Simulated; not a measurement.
# Ba2BiYFO5, PBE: a self-consistent calculation at fixed positions

Program: an electronic-structure code (development build), plane waves with its own PAW datasets. The cell is a crystal's, with a point defect. It was generated, and needn't be a real material.

## Input

Lengths are in Å, energies in eV and positions fractional. Keys for the starting density, mixing and convergence are left out.

```yaml
crystal:
  lattice:
    - [0.197536, 4.120033, 4.309374]
    - [4.292695, -0.007817, 4.514727]
    - [4.312478, 4.345169, -0.0276]
  atoms:
    - { symbol: Ba, position: [0.261596, 0.235367, 0.238245] }
    - { symbol: Ba, position: [0.717397, 0.760096, 0.759447] }
    - { symbol: Bi, position: [0.018104, 0.971329, 0.004836] }
    - { symbol: "Y", position: [0.492396, 0.502064, 0.513106] }
    - { symbol: F, position: [0.74122, 0.262795, 0.236805] }
    - { symbol: O, position: [0.231934, 0.7601, 0.245671] }
    - { symbol: O, position: [0.254116, 0.728349, 0.786579] }
    - { symbol: O, position: [0.783493, 0.2353, 0.73636] }
    - { symbol: O, position: [0.266266, 0.239133, 0.742947] }
    - { symbol: O, position: [0.761233, 0.74508, 0.259163] }
kpoints:
  mp_grid: { grid: [4, 4, 4], shift: [0.0, 0.0, 0.5] }
magnetization:
  spin_polarized: false
scf:
  occupations: { method: fermi_dirac }
  lower_state_search: "off"
hamiltonian:
  pseudopotentials: { kind: paw }
  xc: pbe
basis:
  ecutwfc: 420
```

## Result

- Free energy: -31798.2824 eV per cell, -3179.8282 eV per atom (its zero depends on the PAW datasets)
- Energy extrapolated to zero smearing: -31798.2409 eV per cell
- Valence electrons: 83
- k-points at the start of the run: 32
- Spin: not polarised

Electrons near each atom are the smooth valence density's integral over a sphere (radii in Å: Ba 1.40, Bi 1.40, Y 1.40, F 0.96, O 0.95). The spheres may overlap, only waves up to 11 Å⁻¹ are summed, and the values aren't ionic charges.

| Atom | Electrons |
|---|---|
| Ba 1 | 7.35 |
| Ba 2 | 7.36 |
| Bi 3 | 13.47 |
| Y 4 | 9.31 |
| F 5 | 6.77 |
| O 6 | 5.76 |
| O 7 | 5.80 |
| O 8 | 5.67 |
| O 9 | 5.65 |
| O 10 | 5.67 |

Long-wave Fourier components of the smooth valence density, as its integral over the cell times exp(-iG·r), in electrons:

| h k l | d, Å | Re | Im |
|---|---|---|---|
| 0 0 1 | 5.052 | 5.16 | -0.61 |
| 1 1 1 | 5.012 | 5.55 | -0.11 |
| 0 1 0 | 5.010 | 3.98 | 1.21 |
| 1 0 0 | 4.707 | 2.62 | -0.90 |
| 1 1 0 | 4.418 | 18.1 | 0.49 |
| 1 0 1 | 4.228 | 17.8 | -4.11 |
| 0 1 1 | 4.197 | 16.3 | 2.27 |
| 0 1 -1 | 3.143 | 12.2 | 2.77 |
| 1 2 1 | 3.111 | 10.4 | 2.43 |
| 1 1 2 | 3.061 | 10.6 | -0.40 |
| 1 0 -1 | 2.979 | 9.50 | -0.53 |
| 2 1 1 | 2.973 | 11.7 | 1.80 |
| 1 -1 0 | 2.902 | 9.09 | -2.16 |
| 1 2 0 | 2.702 | 0.25 | 0.52 |

This state isn't known to be the ground state.
